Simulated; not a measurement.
# Zr3In2, PBE: a self-consistent calculation at fixed positions

Program: an electronic-structure code (development build), plane waves with its own PAW datasets. The cell is a known structure type with other elements put in, at an estimated volume. It was generated, and needn't be a real material.

## Input

Lengths are in Å, energies in eV and positions fractional. Keys for the starting density, mixing and convergence are left out.

```yaml
crystal:
  lattice:
    - [7.854429, 0.0, 0.0]
    - [0.0, 6.515379, 0.0]
    - [0.0, 0.0, 5.296244]
  atoms:
    - { symbol: Zr, position: [0.5, 0.0, 0.0] }
    - { symbol: In, position: [0.5, 0.5, 0.5] }
    - { symbol: Zr, position: [0.0, 0.0, 0.5] }
    - { symbol: In, position: [0.5, 0.0, 0.5] }
    - { symbol: Zr, position: [0.0, 0.0, 0.0] }
kpoints:
  mp_grid: { grid: [3, 3, 4], shift: [0.0, 0.5, 0.0] }
magnetization:
  spin_polarized: false
scf:
  occupations: { method: fermi_dirac }
  lower_state_search: "off"
hamiltonian:
  pseudopotentials: { kind: paw }
  xc: pbe
basis:
  ecutwfc: 420
```

## Result

- Free energy: -23737.4527 eV per cell, -4747.4905 eV per atom (its zero depends on the PAW datasets)
- Energy extrapolated to zero smearing: -23737.2877 eV per cell
- Valence electrons: 62
- k-points at the start of the run: 12
- Spin: not polarised

Electrons near each atom are the smooth valence density's integral over a sphere (radii in Å: Zr 1.40, In 1.40). The spheres may overlap, only waves up to 11 Å⁻¹ are summed, and the values aren't ionic charges.

| Atom | Electrons |
|---|---|
| Zr 1 | 9.88 |
| In 2 | 11.22 |
| Zr 3 | 10.08 |
| In 4 | 11.63 |
| Zr 5 | 10.05 |

Long-wave Fourier components of the smooth valence density, as its integral over the cell times exp(-iG·r), in electrons:

| h k l | d, Å | Re | Im |
|---|---|---|---|
| 1 0 0 | 7.854 | -13.1 | 0.00 |
| 0 1 0 | 6.515 | 30.2 | 0.00 |
| 0 0 1 | 5.296 | -12.0 | 0.00 |
| 1 1 0 | 5.015 | 8.93 | 0.00 |
| 1 -1 0 | 5.015 | 8.93 | 0.00 |
| 1 0 1 | 4.391 | 11.5 | 0.00 |
| 1 0 -1 | 4.391 | 11.5 | 0.00 |
| 0 1 1 | 4.110 | 7.65 | 0.00 |
| 0 1 -1 | 4.110 | 7.65 | 0.00 |
| 2 0 0 | 3.927 | 41.0 | 0.00 |
| 1 1 1 | 3.641 | -6.95 | 0.00 |
| 1 1 -1 | 3.641 | -6.95 | 0.00 |
| 1 -1 1 | 3.641 | -6.95 | 0.00 |
| 1 -1 -1 | 3.641 | -6.95 | 0.00 |

This state isn't known to be the ground state.
